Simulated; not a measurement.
# Th4Ge4, PBE: a self-consistent calculation at fixed positions

Program: an electronic-structure code (development build), plane waves with its own PAW datasets. The cell is a known structure type with other elements put in, then strained and with its atoms displaced. It was generated, and needn't be a real material.

## Input

Lengths are in Å, energies in eV and positions fractional. Keys for the starting density, mixing and convergence are left out.

```yaml
crystal:
  lattice:
    - [4.665052, -0.025525, -0.078198]
    - [2.370605, -6.661683, -0.157609]
    - [0.11666, -0.118509, -6.874574]
  atoms:
    - { symbol: Th, position: [0.477094, 0.085213, 0.770907] }
    - { symbol: Th, position: [0.548357, 0.917031, 0.235489] }
    - { symbol: Ge, position: [0.095796, 0.806935, 0.958684] }
    - { symbol: Ge, position: [0.888256, 0.190982, 0.429911] }
    - { symbol: Ge, position: [0.878775, 0.192095, 0.057563] }
    - { symbol: Ge, position: [0.04102, 0.856388, 0.558565] }
    - { symbol: Th, position: [0.703136, 0.556167, 0.768566] }
    - { symbol: Th, position: [0.260425, 0.45342, 0.259511] }
kpoints:
  mp_grid: { grid: [4, 3, 3], shift: [0.0, 0.0, 0.0] }
magnetization:
  spin_polarized: false
scf:
  occupations: { method: cold, width: 0.0393 }
  lower_state_search: "off"
hamiltonian:
  pseudopotentials: { kind: paw }
  xc: pbe
basis:
  ecutwfc: 420
```

## Result

- Free energy: -70118.7141 eV per cell, -8764.8393 eV per atom (its zero depends on the PAW datasets)
- Energy extrapolated to zero smearing: -70118.7144 eV per cell
- Valence electrons: 104
- k-points at the start of the run: 19
- Spin: not polarised

Electrons near each atom are the smooth valence density's integral over a sphere (radii in Å: Th 1.40, Ge 1.40). The spheres may overlap, only waves up to 11 Å⁻¹ are summed, and the values aren't ionic charges.

| Atom | Electrons |
|---|---|
| Th 1 | 8.59 |
| Th 2 | 8.59 |
| Ge 3 | 13.07 |
| Ge 4 | 13.13 |
| Ge 5 | 13.12 |
| Ge 6 | 13.07 |
| Th 7 | 8.44 |
| Th 8 | 8.48 |

Long-wave Fourier components of the smooth valence density, as its integral over the cell times exp(-iG·r), in electrons:

| h k l | d, Å | Re | Im |
|---|---|---|---|
| 0 0 1 | 6.869 | 3.51 | -2.21 |
| 0 1 0 | 6.646 | 20.1 | -1.43 |
| 0 1 1 | 4.861 | -13.9 | 2.46 |
| 0 1 -1 | 4.695 | 10.3 | 1.46 |
| 1 1 0 | 4.414 | 24.4 | 4.13 |
| 1 0 0 | 4.386 | 22.2 | 6.76 |
| 1 1 1 | 3.789 | -0.31 | -1.41 |
| 1 0 1 | 3.731 | -2.79 | -3.34 |
| 1 0 -1 | 3.663 | -2.70 | -0.07 |
| 1 1 -1 | 3.643 | 0.38 | 0.36 |
| 0 0 2 | 3.434 | 12.4 | 1.38 |
| 0 2 0 | 3.323 | -13.7 | 2.52 |
| 1 2 0 | 3.228 | -6.48 | 0.59 |
| 1 -1 0 | 3.195 | -7.84 | 0.87 |

This state isn't known to be the ground state.
